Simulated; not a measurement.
# PdF, r2SCAN: a self-consistent calculation at fixed positions

Program: an electronic-structure code (development build), plane waves with its own PAW datasets. The system is an isolated atom, molecule or cluster in a periodic box.

## Input

Lengths are in Å, energies in eV and positions fractional. Keys for the starting density, mixing and convergence are left out.

```yaml
crystal:
  lattice:
    - [13.12454, 0.0, 0.0]
    - [0.0, 11.255518, 0.0]
    - [0.0, 0.0, 11.184392]
  atoms:
    - { symbol: Pd, position: [0.378051, 0.136272, 0.114881] }
    - { symbol: F, position: [0.544339, 0.181496, 0.046835] }
kpoints:
  mp_grid: { grid: [1, 1, 1], shift: [0.0, 0.0, 0.0] }
magnetization:
  spin_polarized: false
scf:
  occupations: { method: fermi_dirac, width: 0.0121 }
  lower_state_search: "off"
hamiltonian:
  pseudopotentials: { kind: paw }
  xc: r2scan
basis:
  ecutwfc: 500
```

## Result

- Free energy: -7789.9856 eV per cell, -3894.9928 eV per atom (its zero depends on the PAW datasets)
- Energy extrapolated to zero smearing: -7789.9772 eV per cell
- Valence electrons: 25
- k-points at the start of the run: 1
- Spin: not polarised

Electrons near each atom are the smooth valence density's integral over a sphere (radii in Å: Pd 1.40, F 0.96). The spheres may overlap, only waves up to 11 Å⁻¹ are summed, and the values aren't ionic charges.

| Atom | Electrons |
|---|---|
| Pd 1 | 16.74 |
| F 2 | 6.55 |

Long-wave Fourier components of the smooth valence density, as its integral over the cell times exp(-iG·r), in electrons:

| h k l | d, Å | Re | Im |
|---|---|---|---|
| 1 0 0 | 13.124 | -19.4 | -9.83 |
| 0 1 0 | 11.255 | 14.2 | -19.5 |
| 0 0 1 | 11.184 | 19.7 | -13.3 |
| 1 1 0 | 8.544 | -17.6 | 8.62 |
| 1 -1 0 | 8.544 | -3.83 | -22.0 |
| 1 0 1 | 8.513 | -22.6 | 3.16 |
| 1 0 -1 | 8.513 | -8.58 | -16.7 |
| 0 1 1 | 7.934 | 0.85 | -23.5 |
| 0 1 -1 | 7.934 | 21.0 | -7.56 |
| 1 1 1 | 6.790 | -10.1 | 18.6 |
| 1 1 -1 | 6.790 | -16.0 | -3.16 |
| 1 -1 1 | 6.790 | -15.9 | -16.4 |
| 1 -1 -1 | 6.790 | 8.41 | -17.9 |
| 2 0 0 | 6.562 | 6.58 | 12.3 |

This state isn't known to be the ground state.
